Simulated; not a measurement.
# NaZnHo2F11, a composed functional: a self-consistent calculation at fixed positions

Program: an electronic-structure code (development build), plane waves with its own PAW datasets. The cell is a known structure type with other elements put in, at an estimated volume. It was generated, and needn't be a real material.

## Input

Lengths are in Å, energies in eV and positions fractional. Keys for the starting density, mixing and convergence are left out.

```yaml
crystal:
  lattice:
    - [4.636361, 3.439383, 0.0]
    - [4.636361, -3.439383, 0.0]
    - [3.499951, 0.0, -7.119107]
  atoms:
    - { symbol: Na, position: [0.0, 0.0, 0.0] }
    - { symbol: Zn, position: [0.0, 0.0, 0.5] }
    - { symbol: Ho, position: [0.50534, 0.50534, 0.76385] }
    - { symbol: Ho, position: [0.49466, 0.49466, 0.23615] }
    - { symbol: F, position: [0.5, 0.5, 0.5] }
    - { symbol: F, position: [0.3293, 0.6707, 0.0] }
    - { symbol: F, position: [0.6707, 0.3293, 0.0] }
    - { symbol: F, position: [0.2472, 0.2472, 0.3502] }
    - { symbol: F, position: [0.7528, 0.7528, 0.6498] }
    - { symbol: F, position: [0.267, 0.267, 0.8911] }
    - { symbol: F, position: [0.733, 0.733, 0.1089] }
    - { symbol: F, position: [0.222, 0.8098, 0.6862] }
    - { symbol: F, position: [0.1902, 0.778, 0.3138] }
    - { symbol: F, position: [0.778, 0.1902, 0.3138] }
    - { symbol: F, position: [0.8098, 0.222, 0.6862] }
kpoints:
  mp_grid: { grid: [4, 4, 3], shift: [0.5, 0.5, 0.0] }
magnetization:
  spin_polarized: false
scf:
  occupations: { method: fermi_dirac }
  lower_state_search: "off"
hamiltonian:
  pseudopotentials: { kind: paw }
  xc:
    exchange: { pbe: { weight: 1.0, kappa: 0.605, mu: 0.1355 } }
    correlation: lda
basis:
  ecutwfc: 420
```

## Result

- Free energy: -36277.1305 eV per cell, -2418.4754 eV per atom (its zero depends on the PAW datasets)
- Energy extrapolated to zero smearing: -36276.3640 eV per cell
- Valence electrons: 140
- k-points at the start of the run: 16
- Spin: not polarised

Electrons near each atom are the smooth valence density's integral over a sphere (radii in Å: Na 1.40, Zn 1.40, Ho 1.40, F 0.96). The spheres may overlap, only waves up to 11 Å⁻¹ are summed, and the values aren't ionic charges.

| Atom | Electrons |
|---|---|
| Na 1 | 8.33 |
| Zn 2 | 11.16 |
| Ho 3 | 19.32 |
| Ho 4 | 19.32 |
| F 5 | 6.73 |
| F 6 | 6.73 |
| F 7 | 6.73 |
| F 8 | 6.69 |
| F 9 | 6.69 |
| F 10 | 6.69 |
| F 11 | 6.69 |
| F 12 | 6.69 |
| F 13 | 6.69 |
| F 14 | 6.69 |
| F 15 | 6.69 |

Long-wave Fourier components of the smooth valence density, as its integral over the cell times exp(-iG·r), in electrons:

| h k l | d, Å | Re | Im |
|---|---|---|---|
| 0 0 1 | 7.119 | -0.58 | 0.00 |
| 0 1 0 | 5.302 | -23.7 | 0.00 |
| 1 0 0 | 5.302 | -23.7 | 0.00 |
| 0 1 1 | 4.974 | -11.7 | 0.00 |
| 1 0 1 | 4.974 | -11.7 | 0.00 |
| 1 1 1 | 4.578 | -0.05 | 0.00 |
| 1 1 0 | 4.161 | 67.2 | 0.00 |
| 0 1 -1 | 3.774 | -5.47 | 0.00 |
| 1 0 -1 | 3.774 | -5.47 | 0.00 |
| 1 1 2 | 3.601 | -15.4 | 0.00 |
| 0 0 2 | 3.560 | -13.1 | 0.00 |
| 1 -1 0 | 3.439 | 47.8 | 0.00 |
| 0 1 2 | 3.436 | 50.1 | 0.00 |
| 1 0 2 | 3.436 | 50.1 | 0.00 |

This state isn't known to be the ground state.
